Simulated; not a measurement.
# S4SbCu3, a composed functional: a self-consistent calculation at fixed positions

Program: an electronic-structure code (development build), plane waves with its own PAW datasets. The cell is strained, with displaced atoms. It was generated, and needn't be a real material.

## Input

Lengths are in Å, energies in eV and positions fractional. Keys for the starting density, mixing and convergence are left out.

```yaml
crystal:
  lattice:
    - [-0.071082, 5.415928, -0.007846]
    - [5.32637, -0.071082, 0.11346]
    - [2.514383, 2.680255, -5.319808]
  atoms:
    - { symbol: S, position: [0.591938, 0.608915, 0.281996] }
    - { symbol: S, position: [0.379046, 0.879274, 0.740161] }
    - { symbol: S, position: [0.156492, 0.241587, 0.198416] }
    - { symbol: S, position: [0.881286, 0.344172, 0.772937] }
    - { symbol: Sb, position: [0.03459, 0.028776, 0.975894] }
    - { symbol: Cu, position: [0.234274, 0.728894, 0.567682] }
    - { symbol: Cu, position: [0.729326, 0.245249, 0.516669] }
    - { symbol: Cu, position: [0.570705, 0.501482, 0.987414] }
kpoints:
  mp_grid: { grid: [4, 4, 4], shift: [0.5, 0.0, 0.5] }
magnetization:
  spin_polarized: false
scf:
  occupations: { method: gaussian, width: 0.1381 }
  lower_state_search: "off"
hamiltonian:
  pseudopotentials: { kind: paw }
  xc: { exchange: r2scan, correlation: pbe }
total_charge: 1
basis:
  ecutwfc: 500
```

## Result

- Free energy: -30022.7806 eV per cell, -3752.8476 eV per atom (its zero depends on the PAW datasets)
- Energy extrapolated to zero smearing: -30022.7540 eV per cell
- Valence electrons: 95
- k-points at the start of the run: 32
- Spin: not polarised

Electrons near each atom are the smooth valence density's integral over a sphere (radii in Å: S 1.32, Sb 1.40, Cu 1.40). The spheres may overlap, only waves up to 11 Å⁻¹ are summed, and the values aren't ionic charges.

| Atom | Electrons |
|---|---|
| S 1 | 5.31 |
| S 2 | 5.80 |
| S 3 | 5.39 |
| S 4 | 5.77 |
| Sb 5 | 13.32 |
| Cu 6 | 18.82 |
| Cu 7 | 18.59 |
| Cu 8 | 18.86 |

Long-wave Fourier components of the smooth valence density, as its integral over the cell times exp(-iG·r), in electrons:

| h k l | d, Å | Re | Im |
|---|---|---|---|
| 0 0 1 | 5.369 | -2.70 | 12.3 |
| 0 1 0 | 4.850 | -9.58 | -4.36 |
| 1 0 1 | 4.839 | 2.84 | 4.65 |
| 1 0 0 | 4.831 | -5.63 | 3.36 |
| 0 1 1 | 4.690 | -9.54 | 0.32 |
| 1 -1 0 | 3.846 | -7.51 | -5.10 |
| 1 1 1 | 3.746 | -6.14 | -4.32 |
| 1 -1 1 | 3.175 | 52.1 | -21.1 |
| 1 1 0 | 3.114 | 49.4 | -14.1 |
| 1 -1 -1 | 3.080 | 48.6 | 10.5 |
| 1 1 2 | 3.032 | 50.3 | -3.86 |
| 0 1 -1 | 3.030 | 0.08 | -3.42 |
| 1 0 2 | 2.989 | -15.8 | 8.35 |
| 1 0 -1 | 2.983 | -6.50 | 1.15 |

This state isn't known to be the ground state.
